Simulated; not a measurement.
# Na4O8Ga4, a composed functional: a self-consistent calculation at fixed positions

Program: an electronic-structure code (development build), plane waves with its own PAW datasets. The cell is strained, with displaced atoms. It was generated, and needn't be a real material.

## Input

Lengths are in Å, energies in eV and positions fractional. Keys for the starting density, mixing and convergence are left out.

```yaml
crystal:
  lattice:
    - [5.614416, -0.00613, -0.121166]
    - [-0.008034, 7.457217, 0.061492]
    - [-0.116758, 0.04521, 5.342023]
  atoms:
    - { symbol: Na, position: [0.568136, 0.87991, 0.007304] }
    - { symbol: Na, position: [0.427347, 0.127342, 0.506921] }
    - { symbol: Na, position: [0.935772, 0.367736, 0.509034] }
    - { symbol: Na, position: [0.064386, 0.623021, 0.01488] }
    - { symbol: O, position: [0.389413, 0.157794, 0.077925] }
    - { symbol: O, position: [0.616904, 0.838921, 0.575227] }
    - { symbol: O, position: [0.110405, 0.666924, 0.58213] }
    - { symbol: O, position: [0.885916, 0.339937, 0.079938] }
    - { symbol: O, position: [0.966226, 0.9137, 0.148885] }
    - { symbol: O, position: [0.042157, 0.083724, 0.663026] }
    - { symbol: O, position: [0.539416, 0.414858, 0.653382] }
    - { symbol: O, position: [0.467629, 0.581256, 0.15886] }
    - { symbol: Ga, position: [0.067362, 0.127458, 0.997318] }
    - { symbol: Ga, position: [0.944493, 0.876752, 0.506547] }
    - { symbol: Ga, position: [0.442576, 0.624438, 0.499135] }
    - { symbol: Ga, position: [0.567403, 0.373726, 0.998394] }
kpoints:
  mp_grid: { grid: [3, 3, 4], shift: [0.0, 0.0, 0.5] }
magnetization:
  spin_polarized: false
scf:
  occupations: { method: fermi_dirac }
  lower_state_search: "off"
hamiltonian:
  pseudopotentials: { kind: paw }
  xc:
    exchange: { pbe: { weight: 1.0, kappa: 0.612, mu: 0.2437 } }
    correlation: pbe
basis:
  ecutwfc: 420
```

## Result

- Free energy: -25664.6009 eV per cell, -1604.0376 eV per atom (its zero depends on the PAW datasets)
- Energy extrapolated to zero smearing: -25664.6009 eV per cell
- Valence electrons: 136
- k-points at the start of the run: 18
- Spin: not polarised

Electrons near each atom are the smooth valence density's integral over a sphere (radii in Å: Na 1.40, O 0.95, Ga 1.40). The spheres may overlap, only waves up to 11 Å⁻¹ are summed, and the values aren't ionic charges.

| Atom | Electrons |
|---|---|
| Na 1 | 8.37 |
| Na 2 | 8.38 |
| Na 3 | 8.37 |
| Na 4 | 8.38 |
| O 5 | 5.70 |
| O 6 | 5.67 |
| O 7 | 5.68 |
| O 8 | 5.70 |
| O 9 | 5.68 |
| O 10 | 5.75 |
| O 11 | 5.73 |
| O 12 | 5.70 |
| Ga 13 | 13.13 |
| Ga 14 | 13.03 |
| Ga 15 | 12.99 |
| Ga 16 | 13.06 |

Long-wave Fourier components of the smooth valence density, as the integral over the cell of the density times exp(-iG·r), in electrons:

| h k l | d, Å | Re | Im |
|---|---|---|---|
| 0 1 0 | 7.456 | 0.49 | -0.74 |
| 1 0 0 | 5.610 | 0.34 | -0.11 |
| 0 0 1 | 5.338 | 0.25 | 0.51 |
| 1 -1 0 | 4.487 | 17.9 | -1.57 |
| 1 1 0 | 4.480 | 17.4 | -1.09 |
| 0 1 1 | 4.375 | 1.66 | -17.4 |
| 0 1 -1 | 4.306 | -1.41 | -19.2 |
| 1 0 -1 | 3.954 | 0.29 | -0.28 |
| 1 0 1 | 3.786 | 0.23 | 1.34 |
| 0 2 0 | 3.728 | 0.61 | 0.28 |
| 1 -1 -1 | 3.513 | -1.86 | -7.26 |
| 1 1 -1 | 3.474 | -1.37 | -6.08 |
| 1 1 1 | 3.390 | -0.51 | -4.95 |
| 1 -1 1 | 3.361 | -0.50 | -5.15 |

This state isn't known to be the ground state.
